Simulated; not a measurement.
# Zn2Ca4N4, revPBE: a self-consistent calculation at fixed positions

Program: an electronic-structure code (development build), plane waves with its own PAW datasets. The cell is disordered. It was generated, and needn't be a real material.

## Input

Lengths are in Å, energies in eV and positions fractional. Keys for the starting density, mixing and convergence are left out.

```yaml
crystal:
  lattice:
    - [5.14661, 0.765551, -0.123644]
    - [-0.058295, 5.975103, -0.376033]
    - [-0.841896, 0.365331, 5.804095]
  atoms:
    - { symbol: Zn, position: [0.687111, 0.772438, 0.5185] }
    - { symbol: Zn, position: [0.34316, 0.294731, 0.00133] }
    - { symbol: Ca, position: [0.082061, 0.882519, 0.015986] }
    - { symbol: Ca, position: [0.225143, 0.580372, 0.595546] }
    - { symbol: Ca, position: [0.798013, 0.42988, 0.867579] }
    - { symbol: Ca, position: [0.798919, 0.246515, 0.366018] }
    - { symbol: "N", position: [0.609769, 0.979757, 0.075189] }
    - { symbol: "N", position: [0.515513, 0.101752, 0.626008] }
    - { symbol: "N", position: [0.295909, 0.241061, 0.355691] }
    - { symbol: "N", position: [0.288696, 0.944865, 0.423649] }
kpoints:
  mp_grid: { grid: [4, 3, 3], shift: [0.5, 0.5, 0.5] }
magnetization:
  spin_polarized: false
scf:
  occupations: { method: fermi_dirac }
  lower_state_search: "off"
hamiltonian:
  pseudopotentials: { kind: paw }
  xc: revpbe
basis:
  ecutwfc: 420
```

## Result

- Free energy: -15459.2656 eV per cell, -1545.9266 eV per atom (its zero depends on the PAW datasets)
- Energy extrapolated to zero smearing: -15459.1801 eV per cell
- Valence electrons: 84
- k-points at the start of the run: 18
- Spin: not polarised

Electrons near each atom are the smooth valence density's integral over a sphere (radii in Å: Zn 1.40, Ca 1.40, N 1.02). The spheres may overlap, only waves up to 11 Å⁻¹ are summed, and the values aren't ionic charges.

| Atom | Electrons |
|---|---|
| Zn 1 | 11.32 |
| Zn 2 | 11.42 |
| Ca 3 | 8.46 |
| Ca 4 | 8.59 |
| Ca 5 | 8.56 |
| Ca 6 | 8.57 |
| N 7 | 4.49 |
| N 8 | 4.47 |
| N 9 | 4.59 |
| N 10 | 4.56 |

Long-wave Fourier components of the smooth valence density, as the integral over the cell of the density times exp(-iG·r), in electrons:

| h k l | d, Å | Re | Im |
|---|---|---|---|
| 0 1 0 | 5.928 | 2.90 | -7.04 |
| 0 0 1 | 5.803 | -4.29 | 0.36 |
| 1 0 0 | 5.090 | -7.29 | -0.90 |
| 0 1 1 | 4.196 | -6.52 | -21.3 |
| 1 0 -1 | 4.166 | 6.29 | -6.40 |
| 1 1 0 | 4.162 | -9.02 | 6.23 |
| 0 1 -1 | 4.099 | 6.00 | -0.82 |
| 1 -1 0 | 3.618 | 0.10 | -5.06 |
| 1 1 -1 | 3.578 | 6.18 | 7.90 |
| 1 0 1 | 3.558 | 2.93 | -7.09 |
| 1 -1 -1 | 3.261 | 5.15 | -10.7 |
| 1 1 1 | 3.215 | 2.91 | 3.32 |
| 0 2 0 | 2.964 | -10.2 | 11.2 |
| 1 -1 1 | 2.910 | 7.00 | -15.2 |

This state isn't known to be the ground state.
